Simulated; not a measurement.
# Ir2Si2Dy, revPBE: a self-consistent calculation at fixed positions

Program: an electronic-structure code (development build), plane waves with its own PAW datasets. The cell is a known structure type with other elements put in, then strained and with its atoms displaced. It was generated, and needn't be a real material.

## Input

Lengths are in Å, energies in eV and positions fractional. Keys for the starting density, mixing and convergence are left out.

```yaml
crystal:
  lattice:
    - [-0.017216, 4.007206, 0.025983]
    - [3.95796, -0.017216, 0.020961]
    - [1.944536, 1.962969, -4.947066]
  atoms:
    - { symbol: Ir, position: [0.754257, 0.266874, 0.480501] }
    - { symbol: Ir, position: [0.276453, 0.734502, 0.500651] }
    - { symbol: Si, position: [0.354568, 0.359683, 0.255267] }
    - { symbol: Si, position: [0.636095, 0.61783, 0.724143] }
    - { symbol: Dy, position: [0.971312, 0.052494, 0.964107] }
kpoints:
  mp_grid: { grid: [5, 5, 4], shift: [0.5, 0.0, 0.5] }
magnetization:
  spin_polarized: false
scf:
  occupations: { method: cold, width: 0.269 }
  lower_state_search: "off"
hamiltonian:
  pseudopotentials: { kind: paw }
  xc: revpbe
basis:
  ecutwfc: 420
```

## Result

- Free energy: -35779.0396 eV per cell, -7155.8079 eV per atom (its zero depends on the PAW datasets)
- Energy extrapolated to zero smearing: -35778.9486 eV per cell
- Valence electrons: 62
- k-points at the start of the run: 50
- Spin: not polarised

Electrons near each atom are the smooth valence density's integral over a sphere (radii in Å: Ir 1.40, Si 1.40, Dy 1.40). The spheres may overlap, only waves up to 11 Å⁻¹ are summed, and the values aren't ionic charges.

| Atom | Electrons |
|---|---|
| Ir 1 | 16.57 |
| Ir 2 | 16.58 |
| Si 3 | 4.34 |
| Si 4 | 4.53 |
| Dy 5 | 17.99 |

Long-wave Fourier components of the smooth valence density, as its integral over the cell times exp(-iG·r), in electrons:

| h k l | d, Å | Re | Im |
|---|---|---|---|
| 0 0 1 | 4.970 | -12.0 | 2.03 |
| 1 0 0 | 3.733 | 10.4 | 2.74 |
| 1 0 1 | 3.700 | 14.0 | 5.39 |
| 0 1 0 | 3.690 | 8.82 | -4.87 |
| 0 1 1 | 3.664 | 13.0 | -1.80 |
| 1 -1 0 | 2.828 | -6.08 | 7.57 |
| 1 1 1 | 2.804 | -4.86 | 2.04 |
| 1 0 -1 | 2.570 | 12.4 | -0.54 |
| 0 1 -1 | 2.554 | 13.2 | -6.05 |
| 1 0 2 | 2.537 | 6.66 | 6.65 |
| 0 1 2 | 2.527 | 12.3 | 1.57 |
| 0 0 2 | 2.485 | 24.3 | 6.44 |
| 1 -1 -1 | 2.460 | 25.6 | 0.66 |
| 1 1 0 | 2.459 | 26.2 | -3.24 |

This state isn't known to be the ground state.
